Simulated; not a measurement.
# La6Co2, r2SCAN: a self-consistent calculation at fixed positions

Program: an electronic-structure code (development build), plane waves with its own PAW datasets. The cell is a known structure type with other elements put in, at an estimated volume. It was generated, and needn't be a real material.

## Input

Lengths are in Å, energies in eV and positions fractional. Keys for the starting density, mixing and convergence are left out.

```yaml
crystal:
  lattice:
    - [3.782724, 0.0, 0.0]
    - [1.891362, -5.973982, 0.0]
    - [0.0, 0.0, -10.036464]
  atoms:
    - { symbol: La, position: [0.0778, 0.8444, 0.75] }
    - { symbol: La, position: [0.9222, 0.1556, 0.25] }
    - { symbol: La, position: [0.3678, 0.2644, 0.9467] }
    - { symbol: La, position: [0.6322, 0.7356, 0.4467] }
    - { symbol: La, position: [0.6322, 0.7356, 0.0533] }
    - { symbol: La, position: [0.3678, 0.2644, 0.5533] }
    - { symbol: Co, position: [0.778, 0.444, 0.75] }
    - { symbol: Co, position: [0.222, 0.556, 0.25] }
kpoints:
  mp_grid: { grid: [5, 3, 2], shift: [0.5, 0.0, 0.0] }
magnetization:
  spin_polarized: false
scf:
  occupations: { method: fermi_dirac }
  lower_state_search: "off"
hamiltonian:
  pseudopotentials: { kind: paw }
  xc: r2scan
basis:
  ecutwfc: 500
```

## Result

- Free energy: -47850.4035 eV per cell, -5981.3004 eV per atom (its zero depends on the PAW datasets)
- Energy extrapolated to zero smearing: -47850.2264 eV per cell
- Valence electrons: 100
- k-points at the start of the run: 16
- Spin: not polarised

Electrons near each atom are the smooth valence density's integral over a sphere (radii in Å: La 1.40, Co 1.39). The spheres may overlap, only waves up to 11 Å⁻¹ are summed, and the values aren't ionic charges.

| Atom | Electrons |
|---|---|
| La 1 | 8.28 |
| La 2 | 8.28 |
| La 3 | 8.33 |
| La 4 | 8.33 |
| La 5 | 8.33 |
| La 6 | 8.33 |
| Co 7 | 16.52 |
| Co 8 | 16.52 |

Long-wave Fourier components of the smooth valence density, as the integral over the cell of the density times exp(-iG·r), in electrons:

| h k l | d, Å | Re | Im |
|---|---|---|---|
| 0 1 0 | 5.974 | -23.3 | 0.00 |
| 0 1 1 | 5.133 | 7.97 | 0.00 |
| 0 1 -1 | 5.133 | -7.97 | 0.00 |
| 0 0 2 | 5.018 | -22.1 | 0.00 |
| 0 1 2 | 3.842 | 18.7 | 0.00 |
| 0 1 -2 | 3.842 | 18.7 | 0.00 |
| 1 0 0 | 3.606 | -0.06 | 0.00 |
| 1 1 0 | 3.606 | -0.06 | 0.00 |
| 1 0 1 | 3.394 | -17.3 | 0.00 |
| 1 0 -1 | 3.394 | 17.3 | 0.00 |
| 1 1 1 | 3.394 | 17.3 | 0.00 |
| 1 1 -1 | 3.394 | -17.3 | 0.00 |
| 0 2 0 | 2.987 | 0.88 | 0.00 |
| 1 0 2 | 2.929 | -19.1 | 0.00 |

This state isn't known to be the ground state. Spin polarisation was switched off, and a magnetic state may lie much lower.
